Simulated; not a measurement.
# Re2Co3Se3, r2SCAN +U: a self-consistent calculation at fixed positions

Program: an electronic-structure code (development build), plane waves with its own PAW datasets. The cell is a stack of two films. It was generated, and needn't be a real material.

## Input

Lengths are in Å, energies in eV and positions fractional. Keys for the starting density, mixing and convergence are left out.

```yaml
crystal:
  lattice:
    - [3.13617, 0.009105, -0.0002]
    - [1.575969, 2.733466, -0.003482]
    - [-0.000953, -0.018638, 14.912265]
  atoms:
    - { symbol: Re, position: [0.345817, 0.138758, 0.0451] }
    - { symbol: Re, position: [0.642893, 0.453358, 0.150146] }
    - { symbol: Co, position: [0.075143, 0.942539, 0.408928] }
    - { symbol: Co, position: [0.382137, 0.184108, 0.670811] }
    - { symbol: Co, position: [0.714103, 0.499403, 0.927983] }
    - { symbol: Se, position: [0.384474, 0.143898, 0.280648] }
    - { symbol: Se, position: [0.7198, 0.523996, 0.535587] }
    - { symbol: Se, position: [0.060058, 0.899247, 0.794128] }
kpoints:
  mp_grid: { grid: [7, 7, 2], shift: [0.0, 0.5, 0.0] }
magnetization:
  spin_polarized: false
scf:
  occupations: { method: fermi_dirac }
  lower_state_search: "off"
hamiltonian:
  pseudopotentials: { kind: paw }
  xc: r2scan
  hubbard:
    projectors: all-electron-ortho-atomic
    sites: [{ species: Co, l: d, u: 4.12, j: 0.96 }]
basis:
  ecutwfc: 500
```

## Result

- Free energy: -53578.4291 eV per cell, -6697.3036 eV per atom (its zero depends on the PAW datasets)
- Energy extrapolated to zero smearing: -53578.2930 eV per cell
- Valence electrons: 129
- k-points at the start of the run: 50
- Spin: not polarised

Electrons near each atom are the smooth valence density's integral over a sphere (radii in Å: Re 1.40, Co 1.39, Se 1.40). The spheres may overlap, only waves up to 11 Å⁻¹ are summed, and the values aren't ionic charges.

| Atom | Electrons |
|---|---|
| Re 1 | 14.17 |
| Re 2 | 14.19 |
| Co 3 | 16.47 |
| Co 4 | 16.37 |
| Co 5 | 16.77 |
| Se 6 | 15.31 |
| Se 7 | 15.06 |
| Se 8 | 15.05 |

Eigenvalues of the Hubbard occupation matrices (for one spin):

- Co 3 3d: 0.54 0.57 0.95 0.96 0.97
- Co 4 3d: 0.52 0.53 0.96 0.97 0.97
- Co 5 3d: 0.68 0.76 0.83 0.85 0.91

Long-wave Fourier components of the smooth valence density, as its integral over the cell times exp(-iG·r), in electrons:

| h k l | d, Å | Re | Im |
|---|---|---|---|
| 0 0 1 | 14.912 | 1.56 | 0.27 |
| 0 0 2 | 7.456 | 2.05 | 0.78 |
| 0 0 3 | 4.971 | 3.64 | -3.18 |
| 0 0 4 | 3.728 | 0.06 | 4.34 |
| 0 0 5 | 2.982 | -5.53 | 2.07 |
| 0 1 0 | 2.729 | 6.15 | -15.1 |
| 1 1 0 | 2.726 | 2.63 | -18.9 |
| 1 0 0 | 2.712 | -9.70 | -2.66 |
| 0 1 -1 | 2.686 | -6.05 | -0.07 |
| 0 1 1 | 2.683 | -16.5 | -6.52 |
| 1 1 -1 | 2.682 | 0.33 | -6.14 |
| 1 1 1 | 2.681 | -3.42 | -2.95 |
| 1 0 1 | 2.669 | -11.1 | 13.2 |
| 1 0 -1 | 2.668 | -4.65 | 0.95 |

This state isn't known to be the ground state.
